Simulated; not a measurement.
# Ge2BLi4, PBE: a self-consistent calculation at fixed positions

Program: an electronic-structure code (development build), plane waves with its own PAW datasets. The cell matches entry 2020535 of the Crystallography Open Database, at 1.035 times its volume per atom.

## Input

Lengths are in Å, energies in eV and positions fractional. Keys for the starting density, mixing and convergence are left out.

```yaml
crystal:
  lattice:
    - [4.511334, 0.0, 0.0]
    - [-2.255667, 3.906937, 0.0]
    - [-2.255667, 1.302312, 6.17644]
  atoms:
    - { symbol: Ge, position: [0.40695, 0.59305, 0.22085] }
    - { symbol: Ge, position: [0.26645, 0.73355, 0.79935] }
    - { symbol: B, position: [0.1244, 0.8756, 0.3732] }
    - { symbol: Li, position: [0.836, 0.164, 0.508] }
    - { symbol: Li, position: [0.7006, 0.2994, 0.1018] }
    - { symbol: Li, position: [0.9967, 0.0033, 0.9901] }
    - { symbol: Li, position: [0.541, 0.459, 0.623] }
kpoints:
  mp_grid: { grid: [5, 5, 3], shift: [0.0, 0.0, 0.0] }
magnetization:
  spin_polarized: false
scf:
  occupations: { method: fermi_dirac, width: 0.1006 }
  lower_state_search: "off"
hamiltonian:
  pseudopotentials: { kind: paw }
  xc: pbe
basis:
  ecutwfc: 420
```

## Result

- Free energy: -9563.6408 eV per cell, -1366.2344 eV per atom (its zero depends on the PAW datasets)
- Energy extrapolated to zero smearing: -9563.5870 eV per cell
- Valence electrons: 43
- k-points at the start of the run: 24
- Spin: not polarised

Electrons near each atom are the smooth valence density's integral over a sphere (radii in Å: Ge 1.40, B 1.15, Li 1.40). The spheres may overlap, only waves up to 11 Å⁻¹ are summed, and the values aren't ionic charges.

| Atom | Electrons |
|---|---|
| Ge 1 | 12.82 |
| Ge 2 | 12.81 |
| B 3 | 2.19 |
| Li 4 | 2.61 |
| Li 5 | 2.71 |
| Li 6 | 2.75 |
| Li 7 | 2.72 |

Long-wave Fourier components of the smooth valence density, as its integral over the cell times exp(-iG·r), in electrons:

| h k l | d, Å | Re | Im |
|---|---|---|---|
| 0 0 1 | 6.176 | 4.64 | -1.56 |
| 0 1 0 | 3.823 | -8.41 | 13.8 |
| 1 0 0 | 3.823 | -8.41 | -13.8 |
| 1 -1 -1 | 3.823 | -8.41 | 13.8 |
| 1 0 -1 | 3.600 | -5.01 | -9.93 |
| 1 -1 0 | 3.600 | -5.01 | 9.92 |
| 0 1 1 | 3.600 | -5.01 | 9.93 |
| 0 0 2 | 3.088 | -13.0 | 0.04 |
| 0 1 -1 | 2.986 | 3.22 | -1.80 |
| 1 0 1 | 2.986 | 3.22 | 1.80 |
| 1 -1 -2 | 2.986 | 3.21 | -1.81 |
| 0 1 2 | 2.689 | 3.86 | -8.77 |
| 1 0 -2 | 2.689 | 3.86 | 8.77 |
| 1 -1 1 | 2.689 | 3.86 | -8.76 |

This state isn't known to be the ground state.
